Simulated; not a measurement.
# LiZn4P3, PBE: a self-consistent calculation at fixed positions

Program: an electronic-structure code (development build), plane waves with its own PAW datasets. The cell is a crystal's, with a point defect. It was generated, and needn't be a real material.

## Input

Lengths are in Å, energies in eV and positions fractional. Keys for the starting density, mixing and convergence are left out.

```yaml
crystal:
  lattice:
    - [3.566658, 0.150076, -0.033263]
    - [-1.653359, 3.171344, -0.096203]
    - [-0.180337, -2.531239, 10.810687]
  atoms:
    - { symbol: Li, position: [0.474697, 0.991736, 0.505618] }
    - { symbol: Zn, position: [0.330075, 0.569108, 0.903794] }
    - { symbol: Zn, position: [0.648989, 0.363214, 0.085891] }
    - { symbol: Zn, position: [0.048266, 0.150334, 0.262174] }
    - { symbol: Zn, position: [0.89095, 0.825598, 0.746907] }
    - { symbol: P, position: [0.258795, 0.492112, 0.707569] }
    - { symbol: P, position: [0.726608, 0.560032, 0.305326] }
    - { symbol: P, position: [0.983714, 0.967047, 0.992666] }
kpoints:
  mp_grid: { grid: [6, 6, 2], shift: [0.5, 0.0, 0.5] }
magnetization:
  spin_polarized: false
scf:
  occupations: { method: fermi_dirac }
  lower_state_search: "off"
hamiltonian:
  pseudopotentials: { kind: paw }
  xc: pbe
basis:
  ecutwfc: 420
```

## Result

- Free energy: -15746.9619 eV per cell, -1968.3702 eV per atom (its zero depends on the PAW datasets)
- Energy extrapolated to zero smearing: -15746.9445 eV per cell
- Valence electrons: 66
- k-points at the start of the run: 36
- Spin: not polarised

Electrons near each atom are the smooth valence density's integral over a sphere (radii in Å: Li 1.40, Zn 1.40, P 1.39). The spheres may overlap, only waves up to 11 Å⁻¹ are summed, and the values aren't ionic charges.

| Atom | Electrons |
|---|---|
| Li 1 | 2.37 |
| Zn 2 | 12.04 |
| Zn 3 | 11.74 |
| Zn 4 | 11.96 |
| Zn 5 | 12.16 |
| P 6 | 5.33 |
| P 7 | 5.08 |
| P 8 | 5.08 |

Long-wave Fourier components of the smooth valence density, as its integral over the cell times exp(-iG·r), in electrons:

| h k l | d, Å | Re | Im |
|---|---|---|---|
| 0 0 1 | 10.715 | 17.4 | 1.09 |
| 0 0 2 | 5.358 | -12.3 | 2.42 |
| 0 0 3 | 3.572 | 4.62 | -0.43 |
| 0 1 -1 | 3.238 | 9.12 | 0.57 |
| 1 0 0 | 3.199 | 5.54 | 2.17 |
| 1 0 -1 | 3.195 | -8.44 | 1.27 |
| 0 1 0 | 3.128 | -4.55 | -1.05 |
| 0 1 -2 | 3.072 | 0.88 | -0.69 |
| 1 -1 0 | 2.997 | 14.3 | 1.74 |
| 1 -1 1 | 2.974 | -2.39 | 1.25 |
| 1 0 1 | 2.950 | -1.45 | -0.89 |
| 1 0 -2 | 2.941 | -29.0 | -3.87 |
| 0 1 1 | 2.812 | -28.6 | -4.57 |
| 1 -1 -1 | 2.805 | 4.58 | -2.00 |

This state isn't known to be the ground state.
